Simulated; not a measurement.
# F6CoSn, r2SCAN: a self-consistent calculation at fixed positions

Program: an electronic-structure code (development build), plane waves with its own PAW datasets. The cell matches entry 1537435 of the Crystallography Open Database, at 1.034 times its volume per atom.

## Input

Lengths are in Å, energies in eV and positions fractional. Keys for the starting density, mixing and convergence are left out.

```yaml
crystal:
  lattice:
    - [2.63438236, 1.52096528, 4.69581309]
    - [-2.63438236, 1.52096528, 4.69581309]
    - [0.0, -3.04192045, 4.69581309]
  atoms:
    - { symbol: F, position: [0.421, 0.809, 0.019] }
    - { symbol: F, position: [0.019, 0.421, 0.809] }
    - { symbol: F, position: [0.809, 0.019, 0.421] }
    - { symbol: F, position: [0.579, 0.191, 0.981] }
    - { symbol: F, position: [0.981, 0.579, 0.191] }
    - { symbol: F, position: [0.191, 0.981, 0.579] }
    - { symbol: Co, position: [0.5, 0.5, 0.5] }
    - { symbol: Sn, position: [0.0, 0.0, 0.0] }
kpoints:
  mp_grid: { grid: [4, 4, 4], shift: [0.5, 0.5, 0.5] }
magnetization:
  spin_polarized: true
scf:
  occupations: { method: fermi_dirac, width: 0.1023 }
hamiltonian:
  pseudopotentials: { kind: paw }
  xc: r2scan
basis:
  ecutwfc: 500
```

## Result

- Free energy: -16029.3362 eV per cell, -2003.6670 eV per atom (its zero depends on the PAW datasets)
- Energy extrapolated to zero smearing: -16029.3362 eV per cell
- Valence electrons: 73
- k-points at the start of the run: 12
- Spin: collinear
- Total spin moment of the cell: about 3.0 μB

Electrons near each atom are the smooth valence density's integral over a sphere (radii in Å: F 0.96, Co 1.39, Sn 1.40). The spheres may overlap, only waves up to 11 Å⁻¹ are summed, and the values aren't ionic charges. The spin moments are the program's own, from other spheres that don't overlap.

| Atom | Electrons | Spin moment, μB |
|---|---|---|
| F 1 | 6.71 | 0.02 |
| F 2 | 6.71 | 0.02 |
| F 3 | 6.71 | 0.02 |
| F 4 | 6.71 | 0.02 |
| F 5 | 6.71 | 0.02 |
| F 6 | 6.71 | 0.02 |
| Co 7 | 15.30 | 2.78 |
| Sn 8 | 12.63 | 0.00 |

Long-wave Fourier components of the smooth valence density, as its integral over the cell times exp(-iG·r), in electrons:

| h k l | d, Å | Re | Im |
|---|---|---|---|
| 1 1 1 | 4.696 | -3.66 | 0.00 |
| 0 1 0 | 4.341 | 2.06 | 0.00 |
| 1 0 0 | 4.341 | 2.06 | 0.00 |
| 0 0 1 | 4.341 | 2.06 | 0.00 |
| 0 1 1 | 3.830 | 18.8 | 0.00 |
| 1 0 1 | 3.830 | 18.8 | 0.00 |
| 1 1 0 | 3.830 | 18.8 | 0.00 |
| 1 2 1 | 2.788 | 23.0 | 0.00 |
| 2 1 1 | 2.788 | 23.0 | 0.00 |
| 1 1 2 | 2.788 | 23.0 | 0.00 |
| 0 1 -1 | 2.634 | 5.21 | 0.00 |
| 1 0 -1 | 2.634 | 5.21 | 0.00 |
| 1 -1 0 | 2.634 | 5.21 | 0.00 |
| 2 2 1 | 2.397 | -9.01 | 0.00 |

This state isn't known to be the ground state.
